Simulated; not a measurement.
# Mo10B4Si2, r2SCAN: a self-consistent calculation at fixed positions

Program: an electronic-structure code (development build), plane waves with its own PAW datasets. The cell is strained, with displaced atoms. It was generated, and needn't be a real material.

## Input

Lengths are in Å, energies in eV and positions fractional. Keys for the starting density, mixing and convergence are left out.

```yaml
crystal:
  lattice:
    - [-0.005662, 5.996397, -0.053975]
    - [5.998242, -0.005662, 0.116934]
    - [2.888802, 3.044982, -5.508394]
  atoms:
    - { symbol: Mo, position: [0.807126, 0.302385, 0.719007] }
    - { symbol: Mo, position: [0.299349, 0.456875, 0.730787] }
    - { symbol: Mo, position: [0.464848, 0.965401, 0.732056] }
    - { symbol: Mo, position: [0.98143, 0.802031, 0.725356] }
    - { symbol: Mo, position: [0.688266, 0.523751, 0.285931] }
    - { symbol: Mo, position: [0.202682, 0.685175, 0.28432] }
    - { symbol: Mo, position: [0.03283, 0.193747, 0.266293] }
    - { symbol: Mo, position: [0.526109, 0.022295, 0.285097] }
    - { symbol: Mo, position: [0.994286, 0.99411, 0.998667] }
    - { symbol: Mo, position: [0.512136, 0.506891, 0.997217] }
    - { symbol: B, position: [0.872413, 0.387059, 0.994352] }
    - { symbol: B, position: [0.370112, 0.116679, 0.010483] }
    - { symbol: B, position: [0.141454, 0.621237, 0.999277] }
    - { symbol: B, position: [0.638362, 0.870971, 0.987364] }
    - { symbol: Si, position: [0.253739, 0.257406, 0.48189] }
    - { symbol: Si, position: [0.7544, 0.745426, 0.503162] }
kpoints:
  mp_grid: { grid: [4, 4, 3], shift: [0.0, 0.5, 0.5] }
magnetization:
  spin_polarized: false
scf:
  occupations: { method: cold, width: 0.0169 }
  lower_state_search: "off"
hamiltonian:
  pseudopotentials: { kind: paw }
  xc: r2scan
basis:
  ecutwfc: 500
```

## Result

- Free energy: -51586.2477 eV per cell, -3224.1405 eV per atom (its zero depends on the PAW datasets)
- Energy extrapolated to zero smearing: -51586.2479 eV per cell
- Valence electrons: 160
- k-points at the start of the run: 24
- Spin: not polarised

Electrons near each atom are the smooth valence density's integral over a sphere (radii in Å: Mo 1.40, B 1.15, Si 1.40). The spheres may overlap, only waves up to 11 Å⁻¹ are summed, and the values aren't ionic charges.

| Atom | Electrons |
|---|---|
| Mo 1 | 12.90 |
| Mo 2 | 12.94 |
| Mo 3 | 12.95 |
| Mo 4 | 12.97 |
| Mo 5 | 12.93 |
| Mo 6 | 12.94 |
| Mo 7 | 12.94 |
| Mo 8 | 12.89 |
| Mo 9 | 13.17 |
| Mo 10 | 13.25 |
| B 11 | 3.16 |
| B 12 | 3.13 |
| B 13 | 3.15 |
| B 14 | 3.19 |
| Si 15 | 4.25 |
| Si 16 | 4.11 |

Long-wave Fourier components of the smooth valence density, as its integral over the cell times exp(-iG·r), in electrons:

| h k l | d, Å | Re | Im |
|---|---|---|---|
| 0 0 1 | 5.536 | 11.6 | 0.56 |
| 0 1 0 | 5.360 | -0.77 | 0.43 |
| 1 0 1 | 5.312 | 0.65 | 1.72 |
| 1 0 0 | 5.233 | -0.33 | -0.96 |
| 0 1 1 | 5.188 | 0.53 | 0.92 |
| 1 -1 0 | 4.242 | 0.69 | 0.48 |
| 1 1 1 | 4.236 | -0.05 | -1.00 |
| 1 -1 1 | 3.434 | 16.5 | 0.04 |
| 1 1 0 | 3.389 | 13.7 | -1.19 |
| 1 1 2 | 3.341 | 12.6 | -0.55 |
| 1 -1 -1 | 3.304 | 13.6 | 1.46 |
| 0 1 -1 | 3.199 | 0.83 | -0.01 |
| 1 0 2 | 3.168 | 0.49 | -0.48 |
| 1 0 -1 | 3.118 | 0.48 | -0.73 |

This state isn't known to be the ground state.
